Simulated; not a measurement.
# Hf2Ag2Mg2, r2SCAN: a self-consistent calculation at fixed positions

Program: an electronic-structure code (development build), plane waves with its own PAW datasets. The cell is a known structure type with other elements put in, at an estimated volume. It was generated, and needn't be a real material.

## Input

Lengths are in Å, energies in eV and positions fractional. Keys for the starting density, mixing and convergence are left out.

```yaml
crystal:
  lattice:
    - [4.188707, 0.0, 0.0]
    - [0.0, 4.188707, 0.0]
    - [0.0, 0.0, 6.529209]
  atoms:
    - { symbol: Hf, position: [0.25, 0.25, 0.7292] }
    - { symbol: Hf, position: [0.75, 0.75, 0.2708] }
    - { symbol: Ag, position: [0.75, 0.25, 0.0] }
    - { symbol: Ag, position: [0.25, 0.75, 0.0] }
    - { symbol: Mg, position: [0.25, 0.25, 0.333] }
    - { symbol: Mg, position: [0.75, 0.75, 0.667] }
kpoints:
  mp_grid: { grid: [4, 4, 3], shift: [0.0, 0.0, 0.5] }
magnetization:
  spin_polarized: false
scf:
  occupations: { method: gaussian, width: 0.0574 }
  lower_state_search: "off"
hamiltonian:
  pseudopotentials: { kind: paw }
  xc: r2scan
basis:
  ecutwfc: 500
```

## Result

- Free energy: -50523.1279 eV per cell, -8420.5213 eV per atom (its zero depends on the PAW datasets)
- Energy extrapolated to zero smearing: -50523.1245 eV per cell
- Valence electrons: 110
- k-points at the start of the run: 12
- Spin: not polarised

Electrons near each atom are the smooth valence density's integral over a sphere (radii in Å: Hf 1.40, Ag 1.40, Mg 1.40). The spheres may overlap, only waves up to 11 Å⁻¹ are summed, and the values aren't ionic charges.

| Atom | Electrons |
|---|---|
| Hf 1 | 23.99 |
| Hf 2 | 23.99 |
| Ag 3 | 18.40 |
| Ag 4 | 18.40 |
| Mg 5 | 9.20 |
| Mg 6 | 9.20 |

Long-wave Fourier components of the smooth valence density, as its integral over the cell times exp(-iG·r), in electrons:

| h k l | d, Å | Re | Im |
|---|---|---|---|
| 0 0 1 | 6.529 | 19.3 | 0.00 |
| 0 1 1 | 3.526 | 24.6 | 0.00 |
| 0 1 -1 | 3.526 | -24.6 | 0.00 |
| 1 0 1 | 3.526 | 24.6 | 0.00 |
| 1 0 -1 | 3.526 | -24.6 | 0.00 |
| 0 0 2 | 3.265 | -15.9 | 0.00 |
| 1 1 0 | 2.962 | -23.3 | 0.00 |
| 1 -1 0 | 2.962 | 23.3 | 0.00 |
| 1 1 1 | 2.697 | 34.0 | 0.00 |
| 1 1 -1 | 2.697 | 34.0 | 0.00 |
| 1 -1 1 | 2.697 | -34.0 | 0.00 |
| 1 -1 -1 | 2.697 | -34.0 | 0.00 |
| 0 1 2 | 2.575 | 3.45 | 0.00 |
| 0 1 -2 | 2.575 | -3.45 | 0.00 |

This state isn't known to be the ground state.
